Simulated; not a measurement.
# Au4Tm2In2, PBE: a self-consistent calculation at fixed positions

Program: an electronic-structure code (development build), plane waves with its own PAW datasets. The cell is strained, with displaced atoms. It was generated, and needn't be a real material.

## Input

Lengths are in Å, energies in eV and positions fractional. Keys for the starting density, mixing and convergence are left out.

```yaml
crystal:
  lattice:
    - [-3.58937, 7.127536, 3.484538]
    - [3.59893, 0.006541, 3.481016]
    - [3.537393, 3.503741, 0.068078]
  atoms:
    - { symbol: Au, position: [0.138295, 0.358999, 0.236328] }
    - { symbol: Au, position: [0.63973, 0.869258, 0.249713] }
    - { symbol: Au, position: [0.374541, 0.134512, 0.728789] }
    - { symbol: Au, position: [0.887068, 0.611705, 0.734055] }
    - { symbol: Tm, position: [0.244376, 0.740939, 0.521966] }
    - { symbol: Tm, position: [0.74177, 0.255153, 0.500387] }
    - { symbol: In, position: [0.99549, 0.020928, 0.00332] }
    - { symbol: In, position: [0.504633, 0.53763, 0.972687] }
kpoints:
  mp_grid: { grid: [3, 4, 5], shift: [0.0, 0.0, 0.5] }
magnetization:
  spin_polarized: false
scf:
  occupations: { method: fermi_dirac }
  lower_state_search: "off"
hamiltonian:
  pseudopotentials: { kind: paw }
  xc: pbe
basis:
  ecutwfc: 420
```

## Result

- Free energy: -89620.7747 eV per cell, -11202.5968 eV per atom (its zero depends on the PAW datasets)
- Energy extrapolated to zero smearing: -89620.3619 eV per cell
- Valence electrons: 148
- k-points at the start of the run: 31
- Spin: not polarised

Electrons near each atom are the smooth valence density's integral over a sphere (radii in Å: Au 1.40, Tm 1.40, In 1.40). The spheres may overlap, only waves up to 11 Å⁻¹ are summed, and the values aren't ionic charges.

| Atom | Electrons |
|---|---|
| Au 1 | 17.85 |
| Au 2 | 17.87 |
| Au 3 | 17.85 |
| Au 4 | 17.86 |
| Tm 5 | 20.91 |
| Tm 6 | 20.89 |
| In 7 | 11.45 |
| In 8 | 11.43 |

Long-wave Fourier components of the smooth valence density, as the integral over the cell of the density times exp(-iG·r), in electrons:

| h k l | d, Å | Re | Im |
|---|---|---|---|
| 1 0 0 | 8.161 | 0.72 | -0.26 |
| 0 1 1 | 4.294 | -1.03 | -3.52 |
| 1 0 1 | 4.204 | 4.91 | -1.12 |
| 0 1 0 | 4.183 | -2.23 | -1.16 |
| 1 1 1 | 4.089 | -15.8 | -1.49 |
| 2 0 0 | 4.080 | -20.5 | -2.94 |
| 1 -1 0 | 4.077 | -14.8 | 2.12 |
| 0 0 1 | 3.983 | -19.6 | 3.80 |
| 1 -1 -1 | 3.565 | -1.08 | 15.1 |
| 2 0 1 | 3.531 | -1.54 | 4.21 |
| 1 1 0 | 3.447 | -1.98 | -0.01 |
| 2 -1 0 | 3.275 | -0.60 | -2.71 |
| 2 1 1 | 3.238 | -0.45 | 1.39 |
| 1 0 -1 | 3.171 | -1.66 | 0.68 |

This state isn't known to be the ground state. Spin polarisation was switched off, and a magnetic state may lie much lower.
